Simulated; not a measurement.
# Ba2P2Ag2, a composed functional: a self-consistent calculation at fixed positions

Program: an electronic-structure code (development build), plane waves with its own PAW datasets. The cell is a crystal's, with a point defect. It was generated, and needn't be a real material.

## Input

Lengths are in Å, energies in eV and positions fractional. Keys for the starting density, mixing and convergence are left out.

```yaml
crystal:
  lattice:
    - [2.212832, 3.870435, 0.016174]
    - [-2.263703, 3.899806, 0.040157]
    - [-0.047091, 0.063858, 8.854833]
  atoms:
    - { symbol: Ba, position: [0.981293, 0.086251, 0.009505] }
    - { symbol: Ba, position: [0.959118, 0.016909, 0.489411] }
    - { symbol: P, position: [0.332572, 0.400922, 0.270161] }
    - { symbol: Ag, position: [0.685867, 0.67615, 0.774183] }
    - { symbol: Ag, position: [0.389768, 0.269071, 0.755236] }
    - { symbol: P, position: [0.657913, 0.620005, 0.263534] }
kpoints:
  mp_grid: { grid: [3, 3, 1], shift: [0, 0, 0] }
magnetization:
  spin_polarized: false
scf:
  occupations: { method: fermi_dirac }
hamiltonian:
  pseudopotentials: { kind: paw }
  xc:
    exchange: pbe
    correlation: pbe
    exx: { coeff: 0.113, omega: 0.303 }
basis:
  ecutwfc: 420
```

## Result

The hybrid ran on the mesh above. Its free energy and density were then corrected to a 5×5×2 mesh, by adding the change that a PBE run showed between the two meshes.

- Free energy: -28600.9368 eV per cell, -4766.8228 eV per atom (its zero depends on the PAW datasets)
- Valence electrons: 68
- k-points at the start of the run: 5
- Spin: not polarised

Electrons near each atom are the smooth valence density's integral over a sphere (radii in Å: Ba 1.40, P 1.39, Ag 1.40). The spheres may overlap, only waves up to 11 Å⁻¹ are summed, and the values aren't ionic charges.

| Atom | Electrons |
|---|---|
| Ba 1 | 7.40 |
| Ba 2 | 7.42 |
| P 3 | 4.59 |
| Ag 4 | 18.32 |
| Ag 5 | 18.32 |
| P 6 | 4.61 |

Long-wave Fourier components of the smooth valence density, as the integral over the cell of the density times exp(-iG·r), in electrons:

| h k l | d, Å | Re | Im |
|---|---|---|---|
| 0 0 1 | 8.854 | 2.37 | 25.8 |
| 0 0 2 | 4.427 | -25.2 | 7.13 |
| 0 1 0 | 3.900 | -3.29 | -4.32 |
| 1 1 0 | 3.885 | -8.77 | -0.14 |
| 1 0 0 | 3.857 | -10.2 | 5.91 |
| 0 1 1 | 3.591 | 0.37 | -5.01 |
| 1 1 1 | 3.576 | -3.22 | -20.4 |
| 0 1 -1 | 3.548 | -2.81 | 4.32 |
| 1 1 -1 | 3.539 | -0.65 | 12.6 |
| 1 0 -1 | 3.538 | 2.94 | 15.4 |
| 1 0 1 | 3.533 | -4.58 | -13.1 |
| 0 0 3 | 2.951 | -5.77 | -22.0 |
| 0 1 2 | 2.951 | 12.8 | -2.73 |
| 1 1 2 | 2.941 | 22.8 | -5.09 |

This state isn't known to be the ground state.
